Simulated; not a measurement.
# Au4Mg2P4, a composed functional: a self-consistent calculation at fixed positions

Program: an electronic-structure code (development build), plane waves with its own PAW datasets. The cell is a known structure type with other elements put in, then strained and with its atoms displaced. It was generated, and needn't be a real material.

## Input

Lengths are in Å, energies in eV and positions fractional. Keys for the starting density, mixing and convergence are left out.

```yaml
crystal:
  lattice:
    - [3.03382, -0.019887, 0.046173]
    - [1.551847, -5.257522, -0.110839]
    - [-0.160052, -0.264245, -10.587169]
  atoms:
    - { symbol: Au, position: [0.196734, 0.573418, 0.749736] }
    - { symbol: Au, position: [0.781, 0.450682, 0.247826] }
    - { symbol: Au, position: [0.973193, 0.989907, 0.991457] }
    - { symbol: Au, position: [0.020891, 0.996177, 0.497404] }
    - { symbol: Mg, position: [0.512136, 0.039275, 0.747873] }
    - { symbol: Mg, position: [0.509773, 0.950073, 0.2599] }
    - { symbol: P, position: [0.203582, 0.621292, 0.963617] }
    - { symbol: P, position: [0.768705, 0.400649, 0.460333] }
    - { symbol: P, position: [0.802933, 0.433902, 0.037468] }
    - { symbol: P, position: [0.224493, 0.614373, 0.537099] }
kpoints:
  mp_grid: { grid: [6, 4, 2], shift: [0.5, 0.0, 0.5] }
magnetization:
  spin_polarized: false
scf:
  occupations: { method: gaussian, width: 0.0963 }
  lower_state_search: "off"
hamiltonian:
  pseudopotentials: { kind: paw }
  xc: { exchange: r2scan, correlation: pbesol }
basis:
  ecutwfc: 500
```

## Result

- Free energy: -59610.4486 eV per cell, -5961.0449 eV per atom (its zero depends on the PAW datasets)
- Energy extrapolated to zero smearing: -59610.4425 eV per cell
- Valence electrons: 116
- k-points at the start of the run: 24
- Spin: not polarised

Electrons near each atom are the smooth valence density's integral over a sphere (radii in Å: Au 1.40, Mg 1.40, P 1.39). The spheres may overlap, only waves up to 11 Å⁻¹ are summed, and the values aren't ionic charges.

| Atom | Electrons |
|---|---|
| Au 1 | 18.20 |
| Au 2 | 18.25 |
| Au 3 | 18.39 |
| Au 4 | 18.54 |
| Mg 5 | 8.90 |
| Mg 6 | 8.90 |
| P 7 | 6.61 |
| P 8 | 5.83 |
| P 9 | 5.82 |
| P 10 | 6.14 |

Long-wave Fourier components of the smooth valence density, as its integral over the cell times exp(-iG·r), in electrons:

| h k l | d, Å | Re | Im |
|---|---|---|---|
| 0 0 1 | 10.573 | -0.51 | 0.60 |
| 0 0 2 | 5.287 | -4.57 | 2.67 |
| 0 1 0 | 5.242 | 7.43 | 5.52 |
| 0 1 1 | 4.795 | -9.88 | 2.97 |
| 0 1 -1 | 4.604 | 7.56 | -0.78 |
| 0 1 2 | 3.821 | 30.8 | 2.87 |
| 0 1 -2 | 3.631 | 30.6 | -3.47 |
| 0 0 3 | 3.524 | 1.18 | 1.24 |
| 0 1 3 | 2.996 | 3.84 | 2.02 |
| 1 1 0 | 2.924 | 14.6 | 1.65 |
| 1 0 0 | 2.902 | 16.1 | 1.77 |
| 0 1 -3 | 2.858 | -0.59 | 0.51 |
| 1 0 -1 | 2.830 | -21.6 | 1.51 |
| 1 1 -1 | 2.830 | 27.0 | 2.74 |

This state isn't known to be the ground state.
